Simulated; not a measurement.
# Ru4Ag2, a composed functional: a self-consistent calculation at fixed positions

Program: an electronic-structure code (development build), plane waves with its own PAW datasets. The cell is a stack of two films. It was generated, and needn't be a real material.

## Input

Lengths are in Å, energies in eV and positions fractional. Keys for the starting density, mixing and convergence are left out.

```yaml
crystal:
  lattice:
    - [2.905657, 0.015885, 0.028465]
    - [-0.71963, -3.870789, -0.062784]
    - [0.090966, 0.135774, 9.273459]
  atoms:
    - { symbol: Ru, position: [0.551266, 0.340255, 0.08993], spin: 2.0 }
    - { symbol: Ru, position: [0.879454, 0.911491, 0.226225], spin: 2.0 }
    - { symbol: Ru, position: [0.094903, 0.434898, 0.351976], spin: 2.0 }
    - { symbol: Ru, position: [0.414, 0.98028, 0.514191], spin: 2.0 }
    - { symbol: Ag, position: [0.3057, 0.603912, 0.707543] }
    - { symbol: Ag, position: [0.756279, 0.001888, 0.886565] }
kpoints:
  mp_grid: { grid: [6, 5, 2], shift: [0.0, 0.0, 0.5] }
magnetization:
  spin_polarized: true
scf:
  occupations: { method: fermi_dirac }
hamiltonian:
  pseudopotentials: { kind: paw }
  xc: { exchange: r2scan, correlation: pbe }
basis:
  ecutwfc: 500
```

## Result

- Free energy: -38761.0255 eV per cell, -6460.1709 eV per atom (its zero depends on the PAW datasets)
- Energy extrapolated to zero smearing: -38760.9157 eV per cell
- Valence electrons: 102
- k-points at the start of the run: 30
- Spin: collinear
- Total spin moment of the cell: about 4.6 μB

Electrons near each atom are the smooth valence density's integral over a sphere (radii in Å: Ru 1.40, Ag 1.40). The spheres may overlap, only waves up to 11 Å⁻¹ are summed, and the values aren't ionic charges. The spin moments are the program's own, from other spheres that don't overlap.

| Atom | Electrons | Spin moment, μB |
|---|---|---|
| Ru 1 | 15.19 | 0.90 |
| Ru 2 | 15.43 | 0.70 |
| Ru 3 | 15.35 | 0.89 |
| Ru 4 | 15.01 | 1.60 |
| Ag 5 | 18.25 | 0.06 |
| Ag 6 | 18.23 | 0.04 |

Long-wave Fourier components of the smooth valence density, as its integral over the cell times exp(-iG·r), in electrons:

| h k l | d, Å | Re | Im |
|---|---|---|---|
| 0 0 1 | 9.269 | -0.13 | -4.44 |
| 0 0 2 | 4.635 | -9.13 | 2.26 |
| 0 1 0 | 3.866 | 7.55 | 1.88 |
| 0 1 -1 | 3.605 | 16.3 | -9.64 |
| 0 1 1 | 3.532 | -5.85 | -6.67 |
| 0 0 3 | 3.090 | -3.49 | 0.17 |
| 0 1 -2 | 3.012 | 10.3 | -22.5 |
| 0 1 2 | 2.927 | 14.2 | -2.80 |
| 1 0 0 | 2.854 | -5.98 | 0.08 |
| 1 0 1 | 2.738 | 5.34 | 10.6 |
| 1 0 -1 | 2.717 | -8.32 | 34.2 |
| 1 -1 0 | 2.534 | -4.89 | 18.8 |
| 1 -1 1 | 2.464 | -0.46 | -10.3 |
| 0 1 -3 | 2.448 | -21.2 | -29.2 |

This state isn't known to be the ground state.
